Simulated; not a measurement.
# F6CdSnO, r2SCAN0: a self-consistent calculation at fixed positions

Program: an electronic-structure code (development build), plane waves with its own PAW datasets. The cell is a crystal's, with a point defect. It was generated, and needn't be a real material.

## Input

Lengths are in Å, energies in eV and positions fractional. Keys for the starting density, mixing and convergence are left out.

```yaml
crystal:
  lattice:
    - [5.499528, -0.019442, -0.011582]
    - [-2.766601, 4.74203, 0.026548]
    - [0.000822, -3.133341, 4.965351]
  atoms:
    - { symbol: F, position: [0.435874, 0.23568, 0.246484] }
    - { symbol: F, position: [0.011831, 0.433368, 0.252541] }
    - { symbol: F, position: [0.80552, 0.824944, 0.246892] }
    - { symbol: F, position: [0.574379, 0.76771, 0.745188] }
    - { symbol: F, position: [0.999017, 0.575473, 0.756552] }
    - { symbol: F, position: [0.182243, 0.156461, 0.748059] }
    - { symbol: Cd, position: [0.509359, 0.015918, 0.505863] }
    - { symbol: Sn, position: [0.005498, 0.995058, 0.997187] }
    - { symbol: O, position: [0.81049, 0.593062, 0.467493] }
kpoints:
  mp_grid: { grid: [3, 3, 2], shift: [0, 0, 0] }
magnetization:
  spin_polarized: false
scf:
  occupations: { method: cold, width: 0.1627 }
hamiltonian:
  pseudopotentials: { kind: paw }
  xc: r2scan0
basis:
  ecutwfc: 500
```

## Result

The hybrid ran on the mesh above. Its free energy and density were then corrected to a 4×5×4 mesh, by adding the change that an r2SCAN run showed between the two meshes.

- Free energy: -19721.7605 eV per cell, -2191.3067 eV per atom (its zero depends on the PAW datasets)
- Valence electrons: 82
- k-points at the start of the run: 10
- Spin: not polarised

Electrons near each atom are the smooth valence density's integral over a sphere (radii in Å: F 0.96, Cd 1.40, Sn 1.40, O 0.95). The spheres may overlap, only waves up to 11 Å⁻¹ are summed, and the values aren't ionic charges.

| Atom | Electrons |
|---|---|
| F 1 | 6.70 |
| F 2 | 6.70 |
| F 3 | 6.70 |
| F 4 | 6.70 |
| F 5 | 6.72 |
| F 6 | 6.72 |
| Cd 7 | 18.14 |
| Sn 8 | 12.09 |
| O 9 | 5.25 |

Long-wave Fourier components of the smooth valence density, as its integral over the cell times exp(-iG·r), in electrons:

| h k l | d, Å | Re | Im |
|---|---|---|---|
| 0 0 1 | 4.979 | -11.0 | -0.17 |
| 1 -1 0 | 4.554 | 0.70 | -6.58 |
| 1 0 0 | 4.519 | 2.04 | 5.59 |
| 0 1 -1 | 4.500 | 4.77 | -3.38 |
| 0 1 0 | 4.013 | 17.2 | 2.18 |
| 1 -1 1 | 4.005 | 18.8 | 3.97 |
| 1 0 -1 | 4.001 | 16.7 | -5.50 |
| 1 -1 -1 | 2.952 | 24.5 | 3.95 |
| 1 0 1 | 2.934 | 25.5 | -5.12 |
| 0 1 -2 | 2.919 | 21.8 | 3.17 |
| 2 -1 0 | 2.750 | 10.5 | -0.94 |
| 1 -2 1 | 2.745 | 9.17 | -0.74 |
| 1 1 -1 | 2.728 | 10.3 | -0.29 |
| 0 1 1 | 2.536 | -7.29 | 1.31 |

This state isn't known to be the ground state.
